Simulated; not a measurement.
# Zn6Nd2Sb3, PBE: a self-consistent calculation at fixed positions

Program: an electronic-structure code (development build), plane waves with its own PAW datasets. The cell is a known structure type with other elements put in, then strained and with its atoms displaced. It was generated, and needn't be a real material.

## Input

Lengths are in Å, energies in eV and positions fractional. Keys for the starting density, mixing and convergence are left out.

```yaml
crystal:
  lattice:
    - [8.103196, -0.019472, -0.002486]
    - [-4.068461, 7.024129, -0.019645]
    - [-0.001329, -0.012889, 4.353704]
  atoms:
    - { symbol: Zn, position: [0.205188, 0.002483, 0.02489] }
    - { symbol: Zn, position: [0.795395, 0.782994, 0.949849] }
    - { symbol: Zn, position: [0.960305, 0.209049, 0.028162] }
    - { symbol: Nd, position: [0.342951, 0.671351, 0.011427] }
    - { symbol: Nd, position: [0.639845, 0.312035, 0.008016] }
    - { symbol: Sb, position: [0.38388, 0.9537, 0.443241] }
    - { symbol: Sb, position: [0.642471, 0.631439, 0.513334] }
    - { symbol: Sb, position: [0.958039, 0.405501, 0.533965] }
    - { symbol: Zn, position: [0.713066, 0.976667, 0.476596] }
    - { symbol: Zn, position: [0.300275, 0.269347, 0.541292] }
    - { symbol: Zn, position: [0.96409, 0.67297, 0.46537] }
kpoints:
  mp_grid: { grid: [3, 3, 4], shift: [0.5, 0.0, 0.0] }
magnetization:
  spin_polarized: false
scf:
  occupations: { method: fermi_dirac }
  lower_state_search: "off"
hamiltonian:
  pseudopotentials: { kind: paw }
  xc: pbe
basis:
  ecutwfc: 420
```

## Result

- Free energy: -54026.0913 eV per cell, -4911.4628 eV per atom (its zero depends on the PAW datasets)
- Energy extrapolated to zero smearing: -54025.4295 eV per cell
- Valence electrons: 145
- k-points at the start of the run: 19
- Spin: not polarised

Electrons near each atom are the smooth valence density's integral over a sphere (radii in Å: Zn 1.40, Nd 1.40, Sb 1.40). The spheres may overlap, only waves up to 11 Å⁻¹ are summed, and the values aren't ionic charges.

| Atom | Electrons |
|---|---|
| Zn 1 | 11.20 |
| Zn 2 | 11.46 |
| Zn 3 | 11.16 |
| Nd 4 | 11.56 |
| Nd 5 | 11.57 |
| Sb 6 | 13.36 |
| Sb 7 | 13.45 |
| Sb 8 | 13.46 |
| Zn 9 | 11.27 |
| Zn 10 | 11.01 |
| Zn 11 | 11.65 |

Long-wave Fourier components of the smooth valence density, as its integral over the cell times exp(-iG·r), in electrons:

| h k l | d, Å | Re | Im |
|---|---|---|---|
| 1 -1 0 | 7.031 | -1.13 | -4.51 |
| 0 1 0 | 7.014 | 3.23 | 6.01 |
| 1 0 0 | 7.002 | 2.24 | 9.69 |
| 0 0 1 | 4.354 | -14.5 | -3.04 |
| 1 -2 0 | 4.059 | -5.36 | -9.10 |
| 2 -1 0 | 4.052 | -16.5 | 12.7 |
| 1 1 0 | 4.042 | -17.2 | -19.4 |
| 0 1 -1 | 3.709 | 7.08 | 1.57 |
| 1 -1 1 | 3.706 | 4.64 | 10.5 |
| 1 0 -1 | 3.703 | 7.76 | -6.56 |
| 1 -1 -1 | 3.697 | 7.95 | -5.49 |
| 1 0 1 | 3.691 | 0.67 | -3.91 |
| 0 1 1 | 3.689 | 10.5 | -13.3 |
| 2 -2 0 | 3.516 | -0.43 | -6.74 |

This state isn't known to be the ground state.
